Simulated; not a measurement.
# NRb, a composed functional: a self-consistent calculation at fixed positions

Program: an electronic-structure code (development build), plane waves with its own PAW datasets. The cell is a known structure type with other elements put in, then strained and with its atoms displaced. It was generated, and needn't be a real material.

## Input

Lengths are in Å, energies in eV and positions fractional. Keys for the starting density, mixing and convergence are left out.

```yaml
crystal:
  lattice:
    - [0.002991, 2.668587, 2.71776]
    - [2.691888, 0.016801, 2.70395]
    - [2.716231, 2.679119, -0.007542]
  atoms:
    - { symbol: "N", position: [0.447726, 0.618045, 0.506192] }
    - { symbol: Rb, position: [0.002081, 0.114897, 0.927139] }
kpoints:
  mp_grid: { grid: [6, 6, 6], shift: [0.0, 0.0, 0.0] }
magnetization:
  spin_polarized: false
scf:
  occupations: { method: fermi_dirac }
  lower_state_search: "off"
hamiltonian:
  pseudopotentials: { kind: paw }
  xc: { exchange: r2scan, correlation: pbe }
basis:
  ecutwfc: 500
```

## Result

- Free energy: -3658.0299 eV per cell, -1829.0150 eV per atom (its zero depends on the PAW datasets)
- Energy extrapolated to zero smearing: -3657.9549 eV per cell
- Valence electrons: 14
- k-points at the start of the run: 112
- Spin: not polarised

Electrons near each atom are the smooth valence density's integral over a sphere (radii in Å: N 1.02, Rb 1.40). The spheres may overlap, only waves up to 11 Å⁻¹ are summed, and the values aren't ionic charges.

| Atom | Electrons |
|---|---|
| N 1 | 4.42 |
| Rb 2 | 7.59 |

Long-wave Fourier components of the smooth valence density, as its integral over the cell times exp(-iG·r), in electrons:

| h k l | d, Å | Re | Im |
|---|---|---|---|
| 0 0 1 | 3.127 | 0.47 | 2.06 |
| 1 1 1 | 3.116 | 1.06 | 0.32 |
| 1 0 0 | 3.111 | 1.07 | -1.17 |
| 0 1 0 | 3.090 | 0.69 | -0.52 |
| 1 1 0 | 2.715 | 5.48 | -3.65 |
| 0 1 1 | 2.702 | 5.65 | -3.12 |
| 1 0 1 | 2.665 | 6.06 | 2.37 |
| 1 0 -1 | 1.923 | 3.09 | -0.06 |
| 1 2 1 | 1.908 | 1.49 | -2.97 |
| 1 1 2 | 1.907 | 3.09 | -0.58 |
| 2 1 1 | 1.904 | 3.22 | -0.65 |
| 0 1 -1 | 1.900 | 1.92 | -2.53 |
| 1 -1 0 | 1.888 | 1.97 | 2.52 |
| 1 1 -1 | 1.637 | -0.85 | -0.30 |

This state isn't known to be the ground state.
